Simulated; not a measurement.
# Mo6NaSe8, PBE: a self-consistent calculation at fixed positions

Program: an electronic-structure code (development build), plane waves with its own PAW datasets. The cell is strained, with displaced atoms. It was generated, and needn't be a real material.

## Input

Lengths are in Å, energies in eV and positions fractional. Keys for the starting density, mixing and convergence are left out.

```yaml
crystal:
  lattice:
    - [4.701538, 2.794619, 3.868722]
    - [-4.938992, 2.844564, 4.124385]
    - [-0.075474, -5.348503, 3.790884]
  atoms:
    - { symbol: Mo, position: [0.412979, 0.547473, 0.239683] }
    - { symbol: Mo, position: [0.238091, 0.409212, 0.561897] }
    - { symbol: Mo, position: [0.549525, 0.261408, 0.414272] }
    - { symbol: Mo, position: [0.603372, 0.444027, 0.781148] }
    - { symbol: Mo, position: [0.762335, 0.580205, 0.443505] }
    - { symbol: Mo, position: [0.414305, 0.735747, 0.586127] }
    - { symbol: Na, position: [0.974989, 0.00378, 0.045593] }
    - { symbol: Se, position: [0.736056, 0.348193, 0.122288] }
    - { symbol: Se, position: [0.111703, 0.77388, 0.358744] }
    - { symbol: Se, position: [0.379744, 0.126169, 0.761207] }
    - { symbol: Se, position: [0.251078, 0.62786, 0.91972] }
    - { symbol: Se, position: [0.887506, 0.254463, 0.648864] }
    - { symbol: Se, position: [0.601758, 0.88545, 0.22936] }
    - { symbol: Se, position: [0.220679, 0.224039, 0.236884] }
    - { symbol: Se, position: [0.784623, 0.771059, 0.754906] }
kpoints:
  mp_grid: { grid: [3, 3, 3], shift: [0.0, 0.0, 0.5] }
magnetization:
  spin_polarized: false
scf:
  occupations: { method: cold, width: 0.0539 }
  lower_state_search: "off"
hamiltonian:
  pseudopotentials: { kind: paw }
  xc: pbe
basis:
  ecutwfc: 420
```

## Result

- Free energy: -74981.3192 eV per cell, -4998.7546 eV per atom (its zero depends on the PAW datasets)
- Energy extrapolated to zero smearing: -74981.3191 eV per cell
- Valence electrons: 221
- k-points at the start of the run: 14
- Spin: not polarised

Electrons near each atom are the smooth valence density's integral over a sphere (radii in Å: Mo 1.40, Na 1.40, Se 1.40). The spheres may overlap, only waves up to 11 Å⁻¹ are summed, and the values aren't ionic charges.

| Atom | Electrons |
|---|---|
| Mo 1 | 13.09 |
| Mo 2 | 12.91 |
| Mo 3 | 13.07 |
| Mo 4 | 12.86 |
| Mo 5 | 12.80 |
| Mo 6 | 12.80 |
| Na 7 | 8.38 |
| Se 8 | 15.33 |
| Se 9 | 15.10 |
| Se 10 | 15.07 |
| Se 11 | 15.18 |
| Se 12 | 15.15 |
| Se 13 | 14.99 |
| Se 14 | 15.18 |
| Se 15 | 15.11 |

Long-wave Fourier components of the smooth valence density, as its integral over the cell times exp(-iG·r), in electrons:

| h k l | d, Å | Re | Im |
|---|---|---|---|
| 0 1 0 | 7.034 | -29.7 | -3.83 |
| 1 0 0 | 6.698 | -28.1 | -1.60 |
| 0 0 1 | 6.554 | -22.6 | -4.66 |
| 1 1 0 | 4.887 | 14.3 | 1.77 |
| 0 1 1 | 4.837 | 11.4 | -4.25 |
| 1 -1 0 | 4.815 | 11.0 | -2.68 |
| 0 1 -1 | 4.754 | 10.7 | 3.91 |
| 1 0 -1 | 4.720 | 11.5 | 0.11 |
| 1 0 1 | 4.651 | -1.44 | 3.23 |
| 1 -1 -1 | 3.923 | 0.62 | 5.89 |
| 1 1 1 | 3.920 | 16.6 | -2.67 |
| 1 1 -1 | 3.915 | 8.67 | 9.07 |
| 1 -1 1 | 3.840 | 1.37 | 3.85 |
| 0 2 0 | 3.517 | -36.9 | 3.46 |

This state isn't known to be the ground state.
